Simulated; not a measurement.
# Yb2S4Na2, PBE +U: a self-consistent calculation at fixed positions

Program: an electronic-structure code (development build), plane waves with its own PAW datasets. The cell is strained, with displaced atoms. It was generated, and needn't be a real material.

## Input

Lengths are in Å, energies in eV and positions fractional. Keys for the starting density, mixing and convergence are left out.

```yaml
crystal:
  lattice:
    - [6.027103, 3.504905, -0.094887]
    - [-1.989452, 3.470987, 0.016651]
    - [1.91499, 1.146428, 6.529118]
  atoms:
    - { symbol: Yb, position: [0.015628, 0.981869, 0.004264], spin: 1.0 }
    - { symbol: Yb, position: [0.501624, 0.46018, 0.980822], spin: -1.0 }
    - { symbol: S, position: [0.235891, 0.499265, 0.765158] }
    - { symbol: S, position: [0.732056, 0.972915, 0.812652] }
    - { symbol: S, position: [0.250684, 0.989171, 0.232959] }
    - { symbol: S, position: [0.734095, 0.559055, 0.225789] }
    - { symbol: Na, position: [0.017743, 0.489385, 0.508898] }
    - { symbol: Na, position: [0.508868, 0.016449, 0.500009] }
kpoints:
  mp_grid: { grid: [3, 5, 3], shift: [0.0, 0.5, 0.5] }
magnetization:
  spin_polarized: true
scf:
  occupations: { method: fermi_dirac }
hamiltonian:
  pseudopotentials: { kind: paw }
  xc: pbe
  hubbard:
    projectors: all-electron-ortho-atomic
    sites: [{ species: Yb, l: f, u_eff: 7.08 }]
basis:
  ecutwfc: 420
```

## Result

- Free energy: -34181.4990 eV per cell, -4272.6874 eV per atom (its zero depends on the PAW datasets)
- Energy extrapolated to zero smearing: -34181.4838 eV per cell
- Valence electrons: 90
- k-points at the start of the run: 23
- Spin: collinear
- Total spin moment of the cell: about 0.0 μB

Electrons near each atom are the smooth valence density's integral over a sphere (radii in Å: Yb 1.40, S 1.32, Na 1.40). The spheres may overlap, only waves up to 11 Å⁻¹ are summed, and the values aren't ionic charges. The spin moments are the program's own, from other spheres that don't overlap.

| Atom | Electrons | Spin moment, μB |
|---|---|---|
| Yb 1 | 21.87 | 0.90 |
| Yb 2 | 21.90 | -0.92 |
| S 3 | 5.41 | 0.01 |
| S 4 | 5.45 | 0.00 |
| S 5 | 5.38 | 0.00 |
| S 6 | 5.35 | 0.00 |
| Na 7 | 8.25 | 0.00 |
| Na 8 | 8.25 | 0.00 |

Long-wave Fourier components of the smooth valence density, as its integral over the cell times exp(-iG·r), in electrons:

| h k l | d, Å | Re | Im |
|---|---|---|---|
| 1 0 0 | 6.628 | -0.82 | -2.38 |
| 0 0 1 | 6.559 | 30.4 | 2.06 |
| 1 0 1 | 5.614 | 0.14 | -1.96 |
| 1 0 -1 | 4.072 | -0.35 | 2.08 |
| 0 1 0 | 4.000 | 0.66 | -1.40 |
| 1 1 0 | 3.430 | 18.6 | 5.86 |
| 0 1 1 | 3.428 | 2.90 | -4.11 |
| 1 -1 0 | 3.420 | 21.2 | -6.90 |
| 2 0 1 | 3.415 | 18.9 | 0.41 |
| 0 1 -1 | 3.402 | -0.13 | 2.70 |
| 1 0 2 | 3.387 | -1.04 | -6.88 |
| 2 0 0 | 3.314 | 35.1 | -7.93 |
| 0 0 2 | 3.279 | 36.2 | 3.62 |
| 1 1 1 | 3.274 | 34.3 | 4.24 |

This state isn't known to be the ground state.
